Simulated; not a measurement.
# Mg4Sc, a composed functional: a self-consistent calculation at fixed positions

Program: an electronic-structure code (development build), plane waves with its own PAW datasets. The cell is a known structure type with other elements put in, then strained and with its atoms displaced. It was generated, and needn't be a real material.

## Input

Lengths are in Å, energies in eV and positions fractional. Keys for the starting density, mixing and convergence are left out.

```yaml
crystal:
  lattice:
    - [4.116182, -0.031485, 0.010571]
    - [-0.031485, 4.021516, 0.093203]
    - [0.014339, 0.126427, 5.612649]
  atoms:
    - { symbol: Mg, position: [0.032044, 0.486293, 0.498261] }
    - { symbol: Mg, position: [0.502944, 0.00428, 0.49869] }
    - { symbol: Mg, position: [0.511312, 0.491297, 0.245224] }
    - { symbol: Mg, position: [0.483026, 0.483821, 0.77887] }
    - { symbol: Sc, position: [0.997846, 0.004311, 0.026156] }
kpoints:
  mp_grid: { grid: [5, 5, 3], shift: [0.0, 0.0, 0.0] }
magnetization:
  spin_polarized: false
scf:
  occupations: { method: fermi_dirac, width: 0.0276 }
  lower_state_search: "off"
hamiltonian:
  pseudopotentials: { kind: paw }
  xc: { exchange: slater, correlation: lyp }
basis:
  ecutwfc: 420
```

## Result

- Free energy: -9625.8684 eV per cell, -1925.1737 eV per atom (its zero depends on the PAW datasets)
- Energy extrapolated to zero smearing: -9625.8624 eV per cell
- Valence electrons: 51
- k-points at the start of the run: 38
- Spin: not polarised

Electrons near each atom are the smooth valence density's integral over a sphere (radii in Å: Mg 1.40, Sc 1.40). The spheres may overlap, only waves up to 11 Å⁻¹ are summed, and the values aren't ionic charges.

| Atom | Electrons |
|---|---|
| Mg 1 | 9.32 |
| Mg 2 | 9.34 |
| Mg 3 | 9.41 |
| Mg 4 | 9.31 |
| Sc 5 | 9.43 |

Long-wave Fourier components of the smooth valence density, as its integral over the cell times exp(-iG·r), in electrons:

| h k l | d, Å | Re | Im |
|---|---|---|---|
| 0 0 1 | 5.608 | -6.81 | -1.81 |
| 1 0 0 | 4.116 | -8.42 | -1.67 |
| 0 1 0 | 4.018 | -8.24 | -2.39 |
| 0 1 1 | 3.339 | 5.48 | -0.44 |
| 1 0 1 | 3.327 | 6.66 | 0.34 |
| 1 0 -1 | 3.309 | 4.00 | 2.32 |
| 0 1 -1 | 3.198 | 4.69 | 1.44 |
| 1 -1 0 | 2.898 | 6.25 | 1.33 |
| 1 1 0 | 2.853 | 5.82 | 2.37 |
| 0 0 2 | 2.804 | 6.06 | 0.38 |
| 1 -1 -1 | 2.606 | 20.5 | -0.81 |
| 1 1 1 | 2.581 | 18.4 | -1.91 |
| 1 -1 1 | 2.545 | 18.6 | -2.41 |
| 1 1 -1 | 2.506 | 20.8 | 0.09 |

This state isn't known to be the ground state.
